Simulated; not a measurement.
# Cd2Cr2O8, r2SCAN: a self-consistent calculation at fixed positions

Program: an electronic-structure code (development build), plane waves with its own PAW datasets. The cell is strained, with displaced atoms. It was generated, and needn't be a real material.

## Input

Lengths are in Å, energies in eV and positions fractional. Keys for the starting density, mixing and convergence are left out.

```yaml
crystal:
  lattice:
    - [2.881393, 4.417223, 0.093558]
    - [2.837969, -4.388958, 0.049181]
    - [-0.174113, -0.035235, -6.907399]
  atoms:
    - { symbol: Cd, position: [0.999781, 0.000379, 0.986298] }
    - { symbol: Cd, position: [0.99137, 0.981663, 0.479559] }
    - { symbol: Cr, position: [0.35409, 0.652662, 0.765768] }
    - { symbol: Cr, position: [0.671992, 0.346538, 0.266406] }
    - { symbol: O, position: [0.214327, 0.786907, 0.959781] }
    - { symbol: O, position: [0.782147, 0.242724, 0.47465] }
    - { symbol: O, position: [0.763436, 0.265658, 0.036341] }
    - { symbol: O, position: [0.230125, 0.7606, 0.541932] }
    - { symbol: O, position: [0.224461, 0.279748, 0.756068] }
    - { symbol: O, position: [0.755569, 0.734267, 0.265711] }
    - { symbol: O, position: [0.25659, 0.234085, 0.254993] }
    - { symbol: O, position: [0.730181, 0.751817, 0.75169] }
kpoints:
  mp_grid: { grid: [4, 4, 3], shift: [0.5, 0.5, 0.5] }
magnetization:
  spin_polarized: false
scf:
  occupations: { method: fermi_dirac, width: 0.012 }
  lower_state_search: "off"
hamiltonian:
  pseudopotentials: { kind: paw }
  xc: r2scan
basis:
  ecutwfc: 500
```

## Result

- Free energy: -27843.7411 eV per cell, -2320.3118 eV per atom (its zero depends on the PAW datasets)
- Energy extrapolated to zero smearing: -27843.7411 eV per cell
- Valence electrons: 116
- k-points at the start of the run: 24
- Spin: not polarised

Electrons near each atom are the smooth valence density's integral over a sphere (radii in Å: Cd 1.40, Cr 1.40, O 0.95). The spheres may overlap, only waves up to 11 Å⁻¹ are summed, and the values aren't ionic charges.

| Atom | Electrons |
|---|---|
| Cd 1 | 19.04 |
| Cd 2 | 19.06 |
| Cr 3 | 14.51 |
| Cr 4 | 14.47 |
| O 5 | 5.66 |
| O 6 | 5.63 |
| O 7 | 5.54 |
| O 8 | 5.56 |
| O 9 | 5.61 |
| O 10 | 5.62 |
| O 11 | 5.53 |
| O 12 | 5.59 |

Long-wave Fourier components of the smooth valence density, as the integral over the cell of the density times exp(-iG·r), in electrons:

| h k l | d, Å | Re | Im |
|---|---|---|---|
| 0 0 1 | 6.901 | -0.50 | -0.02 |
| 1 0 0 | 4.814 | 24.5 | 1.91 |
| 0 1 0 | 4.772 | 20.5 | 1.87 |
| 1 -1 0 | 4.403 | 24.3 | -1.29 |
| 1 0 -1 | 4.039 | -22.3 | -1.31 |
| 0 1 -1 | 3.994 | 21.9 | 0.56 |
| 1 0 1 | 3.863 | 21.7 | -4.61 |
| 0 1 1 | 3.860 | -21.1 | -1.69 |
| 1 -1 -1 | 3.728 | 21.8 | 0.34 |
| 1 -1 1 | 3.695 | -21.4 | 0.69 |
| 0 0 2 | 3.450 | 7.11 | 11.1 |
| 1 0 -2 | 2.870 | 37.5 | -3.57 |
| 1 1 0 | 2.857 | 43.2 | -1.35 |
| 0 1 -2 | 2.846 | 37.9 | -3.06 |

This state isn't known to be the ground state. Spin polarisation was switched off, and a magnetic state may lie much lower.
